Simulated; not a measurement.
# Cu2La2Se2O2, PBE with spin-orbit coupling: a self-consistent calculation at fixed positions

Program: an electronic-structure code (development build), plane waves with its own PAW datasets. The cell matches entry 1532344 of the Crystallography Open Database, at 1.002 times its volume per atom.

## Input

Lengths are in Å, energies in eV and positions fractional. Keys for the starting density, mixing and convergence are left out.

```yaml
crystal:
  lattice:
    - [4.07035316, 0.0, 0.0]
    - [0.0, 4.07035316, 0.0]
    - [0.0, 0.0, 8.80449359]
  atoms:
    - { symbol: Cu, position: [0.25, 0.75, 0.5], spin: 1, spin_axis: [0.0, 0.0, 1.0] }
    - { symbol: Cu, position: [0.75, 0.25, 0.5], spin: 1, spin_axis: [0.0, 0.0, 1.0] }
    - { symbol: La, position: [0.25, 0.25, 0.1398] }
    - { symbol: La, position: [0.75, 0.75, 0.8602] }
    - { symbol: Se, position: [0.25, 0.25, 0.6698] }
    - { symbol: Se, position: [0.75, 0.75, 0.3302] }
    - { symbol: O, position: [0.25, 0.75, 0.0] }
    - { symbol: O, position: [0.75, 0.25, 0.0] }
kpoints:
  mp_grid: { grid: [5, 5, 2], shift: [0.5, 0.5, 0.5] }
magnetization:
  noncollinear: true
  spin_orbit: true
scf:
  occupations: { method: gaussian, width: 0.0172 }
hamiltonian:
  pseudopotentials: { kind: paw_fr }
  xc: pbe
basis:
  ecutwfc: 420
```

## Result

- Free energy: -37846.3651 eV per cell, -4730.7956 eV per atom (its zero depends on the PAW datasets)
- Energy extrapolated to zero smearing: -37846.3651 eV per cell
- Valence electrons: 104
- k-points at the start of the run: 6
- Spin: spinor wavefunctions, with every site's spin moment under 0.01 μB

Electrons near each atom are the smooth valence density's integral over a sphere (radii in Å: Cu 1.40, La 1.40, Se 1.40, O 0.95). The spheres may overlap, only waves up to 11 Å⁻¹ are summed, and the values aren't ionic charges.

| Atom | Electrons |
|---|---|
| Cu 1 | 18.47 |
| Cu 2 | 18.47 |
| La 3 | 8.30 |
| La 4 | 8.30 |
| Se 5 | 15.16 |
| Se 6 | 15.16 |
| O 7 | 5.71 |
| O 8 | 5.71 |

Long-wave Fourier components of the smooth valence density, as its integral over the cell times exp(-iG·r), in electrons:

| h k l | d, Å | Re | Im |
|---|---|---|---|
| 0 0 1 | 8.805 | -27.4 | 0.00 |
| 0 0 2 | 4.402 | 27.5 | 0.00 |
| 0 1 1 | 3.695 | 13.1 | 0.00 |
| 0 1 -1 | 3.695 | -13.1 | 0.00 |
| 1 0 1 | 3.695 | 13.1 | 0.00 |
| 1 0 -1 | 3.695 | -13.1 | 0.00 |
| 0 1 2 | 2.989 | -26.3 | 0.00 |
| 0 1 -2 | 2.989 | 26.3 | 0.00 |
| 1 0 2 | 2.989 | -26.3 | 0.00 |
| 1 0 -2 | 2.989 | 26.3 | 0.00 |
| 0 0 3 | 2.935 | -5.26 | 0.00 |
| 1 1 0 | 2.878 | 8.78 | 0.00 |
| 1 -1 0 | 2.878 | -8.78 | 0.00 |
| 1 1 1 | 2.736 | -13.9 | 0.00 |

This state isn't known to be the ground state.
